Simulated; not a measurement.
# Mg2Cu4Sn2S8, PBEsol: a self-consistent calculation at fixed positions

Program: an electronic-structure code (development build), plane waves with its own PAW datasets. The cell is a known structure type with other elements put in, at an estimated volume. It was generated, and needn't be a real material.

## Input

Lengths are in Å, energies in eV and positions fractional. Keys for the starting density, mixing and convergence are left out.

```yaml
crystal:
  lattice:
    - [7.800243, 0.0, 0.0]
    - [0.0, 6.653388, 0.0]
    - [0.0, 0.0, 6.357228]
  atoms:
    - { symbol: Mg, position: [0.0, 0.6609, 0.4996] }
    - { symbol: Mg, position: [0.5, 0.3391, 0.9996] }
    - { symbol: Cu, position: [0.25186, 0.17587, 0.49469] }
    - { symbol: Cu, position: [0.24814, 0.82413, 0.99469] }
    - { symbol: Cu, position: [0.74814, 0.17587, 0.49469] }
    - { symbol: Cu, position: [0.75186, 0.82413, 0.99469] }
    - { symbol: Sn, position: [0.0, 0.32461, 0.0008] }
    - { symbol: Sn, position: [0.5, 0.67539, 0.5008] }
    - { symbol: S, position: [0.2345, 0.1606, 0.1266] }
    - { symbol: S, position: [0.2655, 0.8394, 0.6266] }
    - { symbol: S, position: [0.7655, 0.1606, 0.1266] }
    - { symbol: S, position: [0.7345, 0.8394, 0.6266] }
    - { symbol: S, position: [0.0, 0.3117, 0.6455] }
    - { symbol: S, position: [0.5, 0.6883, 0.1455] }
    - { symbol: S, position: [0.0, 0.6487, 0.1116] }
    - { symbol: S, position: [0.5, 0.3513, 0.6116] }
kpoints:
  mp_grid: { grid: [3, 3, 3], shift: [0.5, 0.5, 0.0] }
magnetization:
  spin_polarized: false
scf:
  occupations: { method: fermi_dirac }
  lower_state_search: "off"
hamiltonian:
  pseudopotentials: { kind: paw }
  xc: pbesol
basis:
  ecutwfc: 420
```

## Result

- Free energy: -49165.9823 eV per cell, -3072.8739 eV per atom (its zero depends on the PAW datasets)
- Energy extrapolated to zero smearing: -49165.9822 eV per cell
- Valence electrons: 172
- k-points at the start of the run: 8
- Spin: not polarised

Electrons near each atom are the smooth valence density's integral over a sphere (radii in Å: Mg 1.40, Cu 1.40, Sn 1.40, S 1.32). The spheres may overlap, only waves up to 11 Å⁻¹ are summed, and the values aren't ionic charges.

| Atom | Electrons |
|---|---|
| Mg 1 | 8.96 |
| Mg 2 | 8.96 |
| Cu 3 | 18.55 |
| Cu 4 | 18.55 |
| Cu 5 | 18.55 |
| Cu 6 | 18.55 |
| Sn 7 | 12.78 |
| Sn 8 | 12.78 |
| S 9 | 5.50 |
| S 10 | 5.50 |
| S 11 | 5.50 |
| S 12 | 5.50 |
| S 13 | 5.52 |
| S 14 | 5.52 |
| S 15 | 5.51 |
| S 16 | 5.51 |

Long-wave Fourier components of the smooth valence density, as its integral over the cell times exp(-iG·r), in electrons:

| h k l | d, Å | Re | Im |
|---|---|---|---|
| 0 1 0 | 6.653 | 12.5 | 0.00 |
| 1 1 0 | 5.062 | 0.00 | -7.35 |
| 1 -1 0 | 5.062 | 0.00 | 7.35 |
| 1 0 1 | 4.928 | 8.52 | -0.06 |
| 1 0 -1 | 4.928 | 8.52 | 0.06 |
| 0 1 1 | 4.596 | -1.65 | 26.9 |
| 0 1 -1 | 4.596 | 1.65 | 26.9 |
| 1 1 1 | 3.960 | -1.33 | 0.11 |
| 1 1 -1 | 3.960 | -1.33 | -0.11 |
| 1 -1 1 | 3.960 | -1.33 | 0.11 |
| 1 -1 -1 | 3.960 | -1.33 | -0.11 |
| 2 0 0 | 3.900 | -29.0 | 0.00 |
| 2 1 0 | 3.365 | -56.0 | 0.00 |
| 2 -1 0 | 3.365 | -56.0 | 0.00 |

This state isn't known to be the ground state.
